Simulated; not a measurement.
# Li8Sb8Zn4Mo4Se4Te4Ga, PBE: a self-consistent calculation at fixed positions

Program: an electronic-structure code (development build), plane waves with its own PAW datasets. The cell is a stack of two films. It was generated, and needn't be a real material.

## Input

Lengths are in Å, energies in eV and positions fractional. Keys for the starting density, mixing and convergence are left out.

```yaml
crystal:
  lattice:
    - [7.408432, 0.050402, -0.267087]
    - [3.128489, 6.631414, -0.216032]
    - [-0.552413, -0.239819, 15.786899]
  atoms:
    - { symbol: Li, position: [0.329509, 0.093832, 0.228914] }
    - { symbol: Li, position: [0.848947, 0.597101, 0.518117] }
    - { symbol: Li, position: [0.933207, 0.060097, 0.068224] }
    - { symbol: Li, position: [0.431381, 0.581951, 0.345286] }
    - { symbol: Li, position: [0.893909, 0.547152, 0.204992] }
    - { symbol: Li, position: [0.342157, 0.052327, 0.496542] }
    - { symbol: Li, position: [0.379764, 0.576384, 0.094081] }
    - { symbol: Li, position: [0.860777, 0.084263, 0.375965] }
    - { symbol: Sb, position: [0.090139, 0.800101, 0.23747] }
    - { symbol: Sb, position: [0.555892, 0.365477, 0.515244] }
    - { symbol: Sb, position: [0.144741, 0.300302, 0.053097] }
    - { symbol: Sb, position: [0.634147, 0.80963, 0.339377] }
    - { symbol: Sb, position: [0.63743, 0.261221, 0.200398] }
    - { symbol: Sb, position: [0.117526, 0.791257, 0.499365] }
    - { symbol: Sb, position: [0.589483, 0.835594, 0.080745] }
    - { symbol: Sb, position: [0.109545, 0.365616, 0.3671] }
    - { symbol: Zn, position: [0.727883, 0.916124, 0.227913] }
    - { symbol: Zn, position: [0.224795, 0.439318, 0.501166] }
    - { symbol: Zn, position: [0.50041, 0.200154, 0.074591] }
    - { symbol: Zn, position: [0.016551, 0.682337, 0.364137] }
    - { symbol: Mo, position: [0.628605, 0.134783, 0.638879] }
    - { symbol: Mo, position: [0.689062, 0.551863, 0.663443] }
    - { symbol: Mo, position: [0.062618, 0.142446, 0.654089] }
    - { symbol: Mo, position: [0.76207, 0.275967, 0.81693] }
    - { symbol: Se, position: [0.941138, 0.40741, 0.753392] }
    - { symbol: Se, position: [0.976717, 0.903005, 0.74853] }
    - { symbol: Se, position: [0.414153, 0.472238, 0.745492] }
    - { symbol: Se, position: [0.11625, 0.607543, 0.93174] }
    - { symbol: Te, position: [0.652189, 0.09734, 0.927388] }
    - { symbol: Te, position: [0.675145, 0.556181, 0.928407] }
    - { symbol: Te, position: [0.031926, 0.156351, 0.918617] }
    - { symbol: Te, position: [0.47024, 0.941866, 0.72595] }
    - { symbol: Ga, position: [0.457546, 0.944113, 0.884066] }
kpoints:
  mp_grid: { grid: [3, 3, 2], shift: [0.0, 0.5, 0.0] }
magnetization:
  spin_polarized: false
scf:
  occupations: { method: methfessel_paxton, width: 0.0963 }
  lower_state_search: "off"
hamiltonian:
  pseudopotentials: { kind: paw }
  xc: pbe
basis:
  ecutwfc: 420
```

## Result

- Free energy: -140180.5448 eV per cell, -4247.8953 eV per atom (its zero depends on the PAW datasets)
- Energy extrapolated to zero smearing: -140180.5437 eV per cell
- Valence electrons: 389
- k-points at the start of the run: 10
- Spin: not polarised

Electrons near each atom are the smooth valence density's integral over a sphere (radii in Å: Li 1.40, Sb 1.40, Zn 1.40, Mo 1.40, Se 1.40, Te 1.40, Ga 1.40). The spheres may overlap, only waves up to 11 Å⁻¹ are summed, and the values aren't ionic charges.

| Atom | Electrons |
|---|---|
| Li 1 | 2.56 |
| Li 2 | 2.60 |
| Li 3 | 2.59 |
| Li 4 | 2.56 |
| Li 5 | 2.67 |
| Li 6 | 2.52 |
| Li 7 | 2.57 |
| Li 8 | 2.52 |
| Sb 9 | 13.28 |
| Sb 10 | 13.35 |
| Sb 11 | 13.22 |
| Sb 12 | 13.34 |
| Sb 13 | 13.34 |
| Sb 14 | 13.25 |
| Sb 15 | 13.20 |
| Sb 16 | 13.50 |
| Zn 17 | 12.04 |
| Zn 18 | 11.91 |
| Zn 19 | 11.94 |
| Zn 20 | 12.21 |
| Mo 21 | 12.42 |
| Mo 22 | 12.71 |
| Mo 23 | 12.43 |
| Mo 24 | 13.29 |
| Se 25 | 15.82 |
| Se 26 | 14.87 |
| Se 27 | 14.89 |
| Se 28 | 14.72 |
| Te 29 | 14.47 |
| Te 30 | 14.21 |
| Te 31 | 14.48 |
| Te 32 | 14.27 |
| Ga 33 | 12.38 |

Long-wave Fourier components of the smooth valence density, as its integral over the cell times exp(-iG·r), in electrons:

| h k l | d, Å | Re | Im |
|---|---|---|---|
| 0 0 1 | 15.751 | 19.7 | 44.0 |
| 0 0 2 | 7.876 | -22.2 | 18.1 |
| 1 0 0 | 6.672 | -1.23 | 28.4 |
| 0 1 0 | 6.608 | 1.14 | -20.8 |
| 1 0 -1 | 6.260 | -5.86 | 23.9 |
| 1 1 0 | 6.225 | -11.2 | 28.8 |
| 0 1 -1 | 6.160 | -9.16 | -11.3 |
| 1 0 1 | 6.034 | -26.8 | 16.1 |
| 0 1 1 | 6.028 | 56.7 | -22.7 |
| 1 1 -1 | 5.946 | -58.3 | -48.8 |
| 1 1 1 | 5.644 | 25.3 | 13.3 |
| 0 0 3 | 5.250 | 16.2 | -3.78 |
| 1 0 -2 | 5.224 | -11.4 | -68.9 |
| 0 1 -2 | 5.139 | 2.43 | -0.08 |

This state isn't known to be the ground state.
